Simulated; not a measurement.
# Sr2Cd4, r2SCAN with spin-orbit coupling: a self-consistent calculation at fixed positions

Program: an electronic-structure code (development build), plane waves with its own PAW datasets. The cell is a known structure type with other elements put in, at an estimated volume. It was generated, and needn't be a real material.

## Input

Lengths are in Å, energies in eV and positions fractional. Keys for the starting density, mixing and convergence are left out.

```yaml
crystal:
  lattice:
    - [-2.654432, 4.329629, 4.343515]
    - [5.308864, 0.0, 0.0]
    - [2.654432, 4.329629, -4.343515]
  atoms:
    - { symbol: Sr, position: [0.302, 0.052, 0.198] }
    - { symbol: Sr, position: [0.698, 0.948, 0.802] }
    - { symbol: Cd, position: [0.274, 0.335, 0.604] }
    - { symbol: Cd, position: [0.896, 0.335, 0.226] }
    - { symbol: Cd, position: [0.726, 0.665, 0.396] }
    - { symbol: Cd, position: [0.104, 0.665, 0.774] }
kpoints:
  mp_grid: { grid: [3, 4, 3], shift: [0.5, 0.0, 0.5] }
magnetization:
  noncollinear: true
  spin_orbit: true
scf:
  occupations: { method: fermi_dirac }
hamiltonian:
  pseudopotentials: { kind: paw_fr }
  xc: r2scan
basis:
  ecutwfc: 500
```

## Result

- Free energy: -40143.9083 eV per cell, -6690.6514 eV per atom (its zero depends on the PAW datasets)
- Energy extrapolated to zero smearing: -40143.8439 eV per cell
- Valence electrons: 100
- k-points at the start of the run: 14
- Spin: spinor wavefunctions, with every site's spin moment under 0.01 μB

Electrons near each atom are the smooth valence density's integral over a sphere (radii in Å: Sr 1.40, Cd 1.40). The spheres may overlap, only waves up to 11 Å⁻¹ are summed, and the values aren't ionic charges.

| Atom | Electrons |
|---|---|
| Sr 1 | 7.93 |
| Sr 2 | 7.93 |
| Cd 3 | 18.69 |
| Cd 4 | 18.69 |
| Cd 5 | 18.69 |
| Cd 6 | 18.69 |

Long-wave Fourier components of the smooth valence density, as its integral over the cell times exp(-iG·r), in electrons:

| h k l | d, Å | Re | Im |
|---|---|---|---|
| 0 0 1 | 6.133 | -18.2 | 0.00 |
| 1 0 0 | 6.133 | 18.2 | 0.00 |
| 0 1 0 | 4.530 | -21.2 | 0.00 |
| 1 -1 -1 | 4.530 | -21.2 | 0.00 |
| 1 0 -1 | 4.343 | -21.2 | 0.00 |
| 1 0 1 | 4.330 | 34.3 | 0.00 |
| 0 1 -1 | 3.134 | 24.0 | 0.00 |
| 1 1 0 | 3.134 | -24.0 | 0.00 |
| 1 -1 -2 | 3.134 | 23.9 | 0.00 |
| 2 -1 -1 | 3.134 | -23.9 | 0.00 |
| 0 1 2 | 3.130 | -29.3 | 0.00 |
| 1 1 1 | 3.130 | -29.4 | 0.00 |
| 1 -1 1 | 3.130 | -29.4 | 0.00 |
| 2 -1 0 | 3.130 | -29.3 | 0.00 |

This state isn't known to be the ground state.
